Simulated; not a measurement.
# Au2CaGa2, r2SCAN: a self-consistent calculation at fixed positions

Program: an electronic-structure code (development build), plane waves with its own PAW datasets. The cell is a known structure type with other elements put in, at an estimated volume. It was generated, and needn't be a real material.

## Input

Lengths are in Å, energies in eV and positions fractional. Keys for the starting density, mixing and convergence are left out.

```yaml
crystal:
  lattice:
    - [0.0, 4.318944, 0.0]
    - [4.318944, 0.0, 0.0]
    - [2.159472, 2.159472, -5.174795]
  atoms:
    - { symbol: Au, position: [0.75, 0.25, 0.5] }
    - { symbol: Au, position: [0.25, 0.75, 0.5] }
    - { symbol: Ca, position: [0.0, 0.0, 0.0] }
    - { symbol: Ga, position: [0.39, 0.39, 0.22] }
    - { symbol: Ga, position: [0.61, 0.61, 0.78] }
kpoints:
  mp_grid: { grid: [5, 5, 4], shift: [0.0, 0.0, 0.0] }
magnetization:
  spin_polarized: false
scf:
  occupations: { method: fermi_dirac, width: 0.0398 }
  lower_state_search: "off"
hamiltonian:
  pseudopotentials: { kind: paw }
  xc: r2scan
basis:
  ecutwfc: 500
```

## Result

- Free energy: -35731.9076 eV per cell, -7146.3815 eV per atom (its zero depends on the PAW datasets)
- Energy extrapolated to zero smearing: -35731.9041 eV per cell
- Valence electrons: 74
- k-points at the start of the run: 33
- Spin: not polarised

Electrons near each atom are the smooth valence density's integral over a sphere (radii in Å: Au 1.40, Ca 1.40, Ga 1.40). The spheres may overlap, only waves up to 11 Å⁻¹ are summed, and the values aren't ionic charges.

| Atom | Electrons |
|---|---|
| Au 1 | 18.00 |
| Au 2 | 18.00 |
| Ca 3 | 8.36 |
| Ga 4 | 12.35 |
| Ga 5 | 12.35 |

Long-wave Fourier components of the smooth valence density, as its integral over the cell times exp(-iG·r), in electrons:

| h k l | d, Å | Re | Im |
|---|---|---|---|
| 0 0 1 | 5.175 | -19.9 | 0.00 |
| 0 1 0 | 3.986 | -9.19 | 0.00 |
| 0 1 1 | 3.986 | -9.19 | 0.00 |
| 1 0 0 | 3.986 | -9.19 | 0.00 |
| 1 0 1 | 3.986 | -9.19 | 0.00 |
| 1 1 1 | 3.054 | 0.15 | 0.00 |
| 1 -1 0 | 3.054 | 0.14 | 0.00 |
| 0 1 2 | 2.696 | 13.2 | 0.00 |
| 0 1 -1 | 2.696 | 13.2 | 0.00 |
| 1 0 2 | 2.696 | 13.2 | 0.00 |
| 1 0 -1 | 2.696 | 13.2 | 0.00 |
| 1 1 0 | 2.630 | 28.7 | 0.00 |
| 1 1 2 | 2.630 | 28.7 | 0.00 |
| 1 -1 1 | 2.630 | 28.7 | 0.00 |

This state isn't known to be the ground state.
